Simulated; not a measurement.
# BaTiO3, a composed functional: a self-consistent calculation at fixed positions

Program: an electronic-structure code (development build), plane waves with its own PAW datasets. The cell matches entry 1542140 of the Crystallography Open Database, at 1.027 times its volume per atom.

## Input

Lengths are in Å, energies in eV and positions fractional. Keys for the starting density, mixing and convergence are left out.

```yaml
crystal:
  lattice:
    - [4.03201696, 0.0, 0.0]
    - [0.0, 4.03201696, 0.0]
    - [0.0, 0.0, 4.03201696]
  atoms:
    - { symbol: Ba, position: [0.0, 0.0, 0.0] }
    - { symbol: Ti, position: [0.5, 0.5, 0.5] }
    - { symbol: O, position: [0.0, 0.5, 0.5] }
    - { symbol: O, position: [0.5, 0.0, 0.5] }
    - { symbol: O, position: [0.5, 0.5, 0.0] }
kpoints:
  mp_grid: { grid: [5, 5, 5], shift: [0.5, 0.5, 0.5] }
magnetization:
  spin_polarized: false
scf:
  occupations: { method: fermi_dirac }
  lower_state_search: "off"
hamiltonian:
  pseudopotentials: { kind: paw }
  xc:
    exchange: { pbe: { weight: 1.0, kappa: 1.268, mu: 0.1903 } }
    correlation: pbe
basis:
  ecutwfc: 420
```

## Result

- Free energy: -10125.9566 eV per cell, -2025.1913 eV per atom (its zero depends on the PAW datasets)
- Energy extrapolated to zero smearing: -10125.9566 eV per cell
- Valence electrons: 40
- k-points at the start of the run: 10
- Spin: not polarised

Electrons near each atom are the smooth valence density's integral over a sphere (radii in Å: Ba 1.40, Ti 1.40, O 0.95). The spheres may overlap, only waves up to 11 Å⁻¹ are summed, and the values aren't ionic charges.

| Atom | Electrons |
|---|---|
| Ba 1 | 7.44 |
| Ti 2 | 11.57 |
| O 3 | 5.69 |
| O 4 | 5.69 |
| O 5 | 5.69 |

Long-wave Fourier components of the smooth valence density, as its integral over the cell times exp(-iG·r), in electrons:

| h k l | d, Å | Re | Im |
|---|---|---|---|
| 0 0 1 | 4.032 | -8.52 | 0.00 |
| 0 1 0 | 4.032 | -8.52 | 0.00 |
| 1 0 0 | 4.032 | -8.52 | 0.00 |
| 0 1 1 | 2.851 | 5.60 | 0.00 |
| 0 1 -1 | 2.851 | 5.60 | 0.00 |
| 1 0 1 | 2.851 | 5.60 | 0.00 |
| 1 0 -1 | 2.851 | 5.60 | 0.00 |
| 1 1 0 | 2.851 | 5.60 | 0.00 |
| 1 -1 0 | 2.851 | 5.60 | 0.00 |
| 1 1 1 | 2.328 | 7.11 | 0.00 |
| 1 1 -1 | 2.328 | 7.11 | 0.00 |
| 1 -1 1 | 2.328 | 7.11 | 0.00 |
| 1 -1 -1 | 2.328 | 7.11 | 0.00 |
| 0 0 2 | 2.016 | 15.0 | 0.00 |

This state isn't known to be the ground state.
